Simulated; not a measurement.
# Ba2F2Zn2As2, a composed functional: a self-consistent calculation at fixed positions

Program: an electronic-structure code (development build), plane waves with its own PAW datasets. The cell is a known structure type with other elements put in, at an estimated volume. It was generated, and needn't be a real material.

## Input

Lengths are in Å, energies in eV and positions fractional. Keys for the starting density, mixing and convergence are left out.

```yaml
crystal:
  lattice:
    - [4.304999, 0.0, 0.0]
    - [0.0, 4.304999, 0.0]
    - [0.0, 0.0, 9.4851]
  atoms:
    - { symbol: Ba, position: [0.75, 0.75, 0.35079] }
    - { symbol: Ba, position: [0.25, 0.25, 0.64921] }
    - { symbol: F, position: [0.25, 0.75, 0.5] }
    - { symbol: F, position: [0.75, 0.25, 0.5] }
    - { symbol: Zn, position: [0.25, 0.75, 0.0] }
    - { symbol: Zn, position: [0.75, 0.25, 0.0] }
    - { symbol: As, position: [0.25, 0.25, 0.16604] }
    - { symbol: As, position: [0.75, 0.75, 0.83396] }
kpoints:
  mp_grid: { grid: [4, 4, 2], shift: [0.5, 0.5, 0.5] }
magnetization:
  spin_polarized: false
scf:
  occupations: { method: fermi_dirac }
  lower_state_search: "off"
hamiltonian:
  pseudopotentials: { kind: paw }
  xc:
    exchange: { pbe: { weight: 1.0, kappa: 0.667, mu: 0.134 } }
    correlation: pbesol
basis:
  ecutwfc: 420
```

## Result

- Free energy: -29561.7318 eV per cell, -3695.2165 eV per atom (its zero depends on the PAW datasets)
- Energy extrapolated to zero smearing: -29561.7318 eV per cell
- Valence electrons: 88
- k-points at the start of the run: 3
- Spin: not polarised

Electrons near each atom are the smooth valence density's integral over a sphere (radii in Å: Ba 1.40, F 0.96, Zn 1.40, As 1.40). The spheres may overlap, only waves up to 11 Å⁻¹ are summed, and the values aren't ionic charges.

| Atom | Electrons |
|---|---|
| Ba 1 | 7.37 |
| Ba 2 | 7.37 |
| F 3 | 6.71 |
| F 4 | 6.71 |
| Zn 5 | 11.15 |
| Zn 6 | 11.15 |
| As 7 | 14.05 |
| As 8 | 14.05 |

Long-wave Fourier components of the smooth valence density, as its integral over the cell times exp(-iG·r), in electrons:

| h k l | d, Å | Re | Im |
|---|---|---|---|
| 0 0 1 | 9.485 | 13.3 | 0.00 |
| 0 0 2 | 4.742 | 16.9 | 0.00 |
| 0 1 1 | 3.920 | -12.1 | 0.00 |
| 0 1 -1 | 3.920 | 12.1 | 0.00 |
| 1 0 1 | 3.920 | -12.1 | 0.00 |
| 1 0 -1 | 3.920 | 12.1 | 0.00 |
| 0 1 2 | 3.188 | -25.5 | 0.00 |
| 0 1 -2 | 3.188 | 25.5 | 0.00 |
| 1 0 2 | 3.188 | -25.5 | 0.00 |
| 1 0 -2 | 3.188 | 25.5 | 0.00 |
| 0 0 3 | 3.162 | -7.74 | 0.00 |
| 1 1 0 | 3.044 | 0.68 | 0.00 |
| 1 -1 0 | 3.044 | -0.68 | 0.00 |
| 1 1 1 | 2.898 | -0.38 | 0.00 |

This state isn't known to be the ground state.
